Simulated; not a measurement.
# ThH2, r2SCAN: a self-consistent calculation at fixed positions

Program: an electronic-structure code (development build), plane waves with its own PAW datasets. The cell matches entry 2310939 of the Crystallography Open Database, at 0.986 times its volume per atom.

## Input

Lengths are in Å, energies in eV and positions fractional. Keys for the starting density, mixing and convergence are left out.

```yaml
crystal:
  lattice:
    - [-2.040101, 2.040101, 2.502856]
    - [2.040101, -2.040101, 2.502856]
    - [2.040101, 2.040101, -2.502856]
  atoms:
    - { symbol: Th, position: [0.0, 0.0, 0.0] }
    - { symbol: H, position: [0.75, 0.25, 0.5] }
    - { symbol: H, position: [0.25, 0.75, 0.5] }
kpoints:
  mp_grid: { grid: [6, 6, 6], shift: [0.5, 0.5, 0.5] }
magnetization:
  spin_polarized: false
scf:
  occupations: { method: methfessel_paxton, width: 0.1251 }
  lower_state_search: "off"
hamiltonian:
  pseudopotentials: { kind: paw }
  xc: r2scan
basis:
  ecutwfc: 500
```

## Result

- Free energy: -13278.1159 eV per cell, -4426.0386 eV per atom (its zero depends on the PAW datasets)
- Energy extrapolated to zero smearing: -13278.1161 eV per cell
- Valence electrons: 14
- k-points at the start of the run: 28
- Spin: not polarised

Electrons near each atom are the smooth valence density's integral over a sphere (radii in Å: Th 1.40, H 0.66). The spheres may overlap, only waves up to 11 Å⁻¹ are summed, and the values aren't ionic charges.

| Atom | Electrons |
|---|---|
| Th 1 | 8.49 |
| H 2 | 0.70 |
| H 3 | 0.70 |

Long-wave Fourier components of the smooth valence density, as its integral over the cell times exp(-iG·r), in electrons:

| h k l | d, Å | Re | Im |
|---|---|---|---|
| 0 1 0 | 3.163 | 4.09 | 0.00 |
| 0 1 -1 | 3.163 | 4.09 | 0.00 |
| 1 0 0 | 3.163 | 4.09 | 0.00 |
| 1 0 -1 | 3.163 | 4.09 | 0.00 |
| 0 0 1 | 2.885 | 2.11 | 0.00 |
| 1 -1 0 | 2.885 | 2.11 | 0.00 |
| 1 1 -1 | 2.503 | 1.27 | 0.00 |
| 1 -1 1 | 2.040 | 2.17 | 0.00 |
| 1 -1 -1 | 2.040 | 2.17 | 0.00 |
| 0 2 -1 | 1.891 | 1.67 | 0.00 |
| 1 1 0 | 1.891 | 1.67 | 0.00 |
| 1 1 -2 | 1.891 | 1.67 | 0.00 |
| 2 0 -1 | 1.891 | 1.67 | 0.00 |
| 0 1 1 | 1.714 | 0.29 | 0.00 |

This state isn't known to be the ground state.
